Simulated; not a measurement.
# SnTiCo, PBE: a self-consistent calculation at fixed positions

Program: an electronic-structure code (development build), plane waves with its own PAW datasets. The cell matches entry 1540334 of the Crystallography Open Database, at 1.023 times its volume per atom.

## Input

Lengths are in Å, energies in eV and positions fractional. Keys for the starting density, mixing and convergence are left out.

```yaml
crystal:
  lattice:
    - [0.0, 3.027213, 3.027213]
    - [3.027213, 0.0, 3.027213]
    - [3.027213, 3.027213, 0.0]
  atoms:
    - { symbol: Sn, position: [0.5, 0.5, 0.5] }
    - { symbol: Ti, position: [0.25, 0.25, 0.25] }
    - { symbol: Co, position: [0.0, 0.0, 0.0] }
kpoints:
  mp_grid: { grid: [5, 5, 5], shift: [0.0, 0.0, 0.0] }
magnetization:
  spin_polarized: false
scf:
  occupations: { method: fermi_dirac }
  lower_state_search: "off"
hamiltonian:
  pseudopotentials: { kind: paw }
  xc: pbe
basis:
  ecutwfc: 420
```

## Result

- Free energy: -13649.1138 eV per cell, -4549.7046 eV per atom (its zero depends on the PAW datasets)
- Energy extrapolated to zero smearing: -13649.0646 eV per cell
- Valence electrons: 43
- k-points at the start of the run: 10
- Spin: not polarised

Electrons near each atom are the smooth valence density's integral over a sphere (radii in Å: Sn 1.40, Ti 1.40, Co 1.39). The spheres may overlap, only waves up to 11 Å⁻¹ are summed, and the values aren't ionic charges.

| Atom | Electrons |
|---|---|
| Sn 1 | 12.50 |
| Ti 2 | 11.19 |
| Co 3 | 16.50 |

Long-wave Fourier components of the smooth valence density, as its integral over the cell times exp(-iG·r), in electrons:

| h k l | d, Å | Re | Im |
|---|---|---|---|
| 0 0 1 | 3.495 | 4.33 | -8.11 |
| 0 1 0 | 3.495 | 4.33 | -8.11 |
| 1 0 0 | 3.495 | 4.33 | -8.11 |
| 1 1 1 | 3.495 | 4.33 | 8.11 |
| 0 1 1 | 3.027 | 13.5 | 0.00 |
| 1 0 1 | 3.027 | 13.5 | 0.00 |
| 1 1 0 | 3.027 | 13.5 | 0.00 |
| 0 1 -1 | 2.141 | 21.0 | 0.00 |
| 1 0 -1 | 2.141 | 21.0 | 0.00 |
| 1 1 2 | 2.141 | 21.0 | 0.00 |
| 1 2 1 | 2.141 | 21.0 | 0.00 |
| 1 -1 0 | 2.141 | 21.0 | 0.00 |
| 2 1 1 | 2.141 | 21.0 | 0.00 |
| 0 1 2 | 1.825 | 4.22 | 4.20 |

This state isn't known to be the ground state.
